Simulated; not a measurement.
# Ti2Cl2O2, r2SCAN: a self-consistent calculation at fixed positions

Program: an electronic-structure code (development build), plane waves with its own PAW datasets. The cell matches entry 1538554 of the Crystallography Open Database, at 1.031 times its volume per atom.

## Input

Lengths are in Å, energies in eV and positions fractional. Keys for the starting density, mixing and convergence are left out.

```yaml
crystal:
  lattice:
    - [3.82889375, 0.0, 0.0]
    - [0.0, 3.41468624, 0.0]
    - [0.0, 0.0, 8.11240549]
  atoms:
    - { symbol: Ti, position: [0.0, 0.5, 0.122] }
    - { symbol: Ti, position: [0.5, 0.0, 0.878] }
    - { symbol: Cl, position: [0.0, 0.0, 0.32] }
    - { symbol: Cl, position: [0.5, 0.5, 0.68] }
    - { symbol: O, position: [0.0, 0.0, 0.935] }
    - { symbol: O, position: [0.5, 0.5, 0.065] }
kpoints:
  mp_grid: { grid: [5, 5, 3], shift: [0.5, 0.0, 0.5] }
magnetization:
  spin_polarized: true
scf:
  occupations: { method: fermi_dirac, width: 0.0111 }
hamiltonian:
  pseudopotentials: { kind: paw }
  xc: r2scan
basis:
  ecutwfc: 500
```

## Result

- Free energy: -8323.3049 eV per cell, -1387.2175 eV per atom (its zero depends on the PAW datasets)
- Energy extrapolated to zero smearing: -8323.3049 eV per cell
- Valence electrons: 50
- k-points at the start of the run: 18
- Spin: collinear
- Total spin moment of the cell: about 2.0 μB

Electrons near each atom are the smooth valence density's integral over a sphere (radii in Å: Ti 1.40, Cl 1.28, O 0.95). The spheres may overlap, only waves up to 11 Å⁻¹ are summed, and the values aren't ionic charges. The spin moments are the program's own, from other spheres that don't overlap.

| Atom | Electrons | Spin moment, μB |
|---|---|---|
| Ti 1 | 11.25 | 0.69 |
| Ti 2 | 11.25 | 0.69 |
| Cl 3 | 6.32 | 0.01 |
| Cl 4 | 6.32 | 0.01 |
| O 5 | 5.77 | -0.02 |
| O 6 | 5.77 | -0.02 |

Long-wave Fourier components of the smooth valence density, as its integral over the cell times exp(-iG·r), in electrons:

| h k l | d, Å | Re | Im |
|---|---|---|---|
| 0 0 1 | 8.112 | 20.9 | 0.00 |
| 0 0 2 | 4.056 | 1.58 | 0.00 |
| 1 0 1 | 3.463 | 0.00 | -14.8 |
| 1 0 -1 | 3.463 | 0.00 | 14.8 |
| 0 1 1 | 3.147 | 0.00 | 7.17 |
| 0 1 -1 | 3.147 | 0.00 | -7.17 |
| 1 0 2 | 2.784 | 0.00 | -2.67 |
| 1 0 -2 | 2.784 | 0.00 | 2.67 |
| 0 0 3 | 2.704 | -0.27 | 0.00 |
| 0 1 2 | 2.612 | 0.00 | 23.0 |
| 0 1 -2 | 2.612 | 0.00 | -23.0 |
| 1 1 0 | 2.549 | 0.69 | 0.00 |
| 1 -1 0 | 2.549 | 0.69 | 0.00 |
| 1 1 1 | 2.431 | -3.67 | 0.00 |

This state isn't known to be the ground state.
